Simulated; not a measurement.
# YbBi2Mg2, r2SCAN: a self-consistent calculation at fixed positions

Program: an electronic-structure code (development build), plane waves with its own PAW datasets. The cell is disordered. It was generated, and needn't be a real material.

## Input

Lengths are in Å, energies in eV and positions fractional. Keys for the starting density, mixing and convergence are left out.

```yaml
crystal:
  lattice:
    - [5.961215, 0.195821, 0.23964]
    - [-1.126563, 5.678819, -0.612825]
    - [1.081551, 0.1818, 4.676268]
  atoms:
    - { symbol: Yb, position: [0.057448, 0.694495, 0.855416] }
    - { symbol: Bi, position: [0.814891, 0.138502, 0.845279] }
    - { symbol: Bi, position: [0.419834, 0.440892, 0.046714] }
    - { symbol: Mg, position: [0.377826, 0.974597, 0.30321] }
    - { symbol: Mg, position: [0.733324, 0.433001, 0.426879] }
kpoints:
  mp_grid: { grid: [3, 3, 4], shift: [0.5, 0.5, 0.0] }
magnetization:
  spin_polarized: false
scf:
  occupations: { method: cold, width: 0.0234 }
  lower_state_search: standard
hamiltonian:
  pseudopotentials: { kind: paw }
  xc: r2scan
basis:
  ecutwfc: 500
```

## Result

- Free energy: -42480.8269 eV per cell, -8496.1654 eV per atom (its zero depends on the PAW datasets)
- Energy extrapolated to zero smearing: -42480.8267 eV per cell
- Valence electrons: 74
- k-points at the start of the run: 19
- Spin: not polarised

Electrons near each atom are the smooth valence density's integral over a sphere (radii in Å: Yb 1.40, Bi 1.40, Mg 1.40). The spheres may overlap, only waves up to 11 Å⁻¹ are summed, and the values aren't ionic charges.

| Atom | Electrons |
|---|---|
| Yb 1 | 22.00 |
| Bi 2 | 12.94 |
| Bi 3 | 12.92 |
| Mg 4 | 8.79 |
| Mg 5 | 8.85 |

Long-wave Fourier components of the smooth valence density, as its integral over the cell times exp(-iG·r), in electrons:

| h k l | d, Å | Re | Im |
|---|---|---|---|
| 0 1 0 | 5.728 | -10.1 | 3.71 |
| 1 0 0 | 5.697 | 6.64 | 0.58 |
| 0 0 1 | 4.620 | 19.1 | 10.1 |
| 1 -1 0 | 4.362 | -16.0 | -15.9 |
| 1 0 1 | 4.134 | 1.32 | 17.1 |
| 1 1 0 | 3.779 | 15.1 | 15.9 |
| 0 1 -1 | 3.723 | 3.47 | 6.64 |
| 1 -1 1 | 3.650 | 0.34 | -3.07 |
| 0 1 1 | 3.481 | -13.5 | 4.10 |
| 1 0 -1 | 3.214 | 11.4 | -30.8 |
| 1 1 1 | 3.117 | -13.8 | 32.7 |
| 0 2 0 | 2.864 | 3.07 | -5.23 |
| 2 0 0 | 2.848 | 4.38 | 6.55 |
| 1 -1 -1 | 2.843 | 4.81 | 11.2 |

This state isn't known to be the ground state.
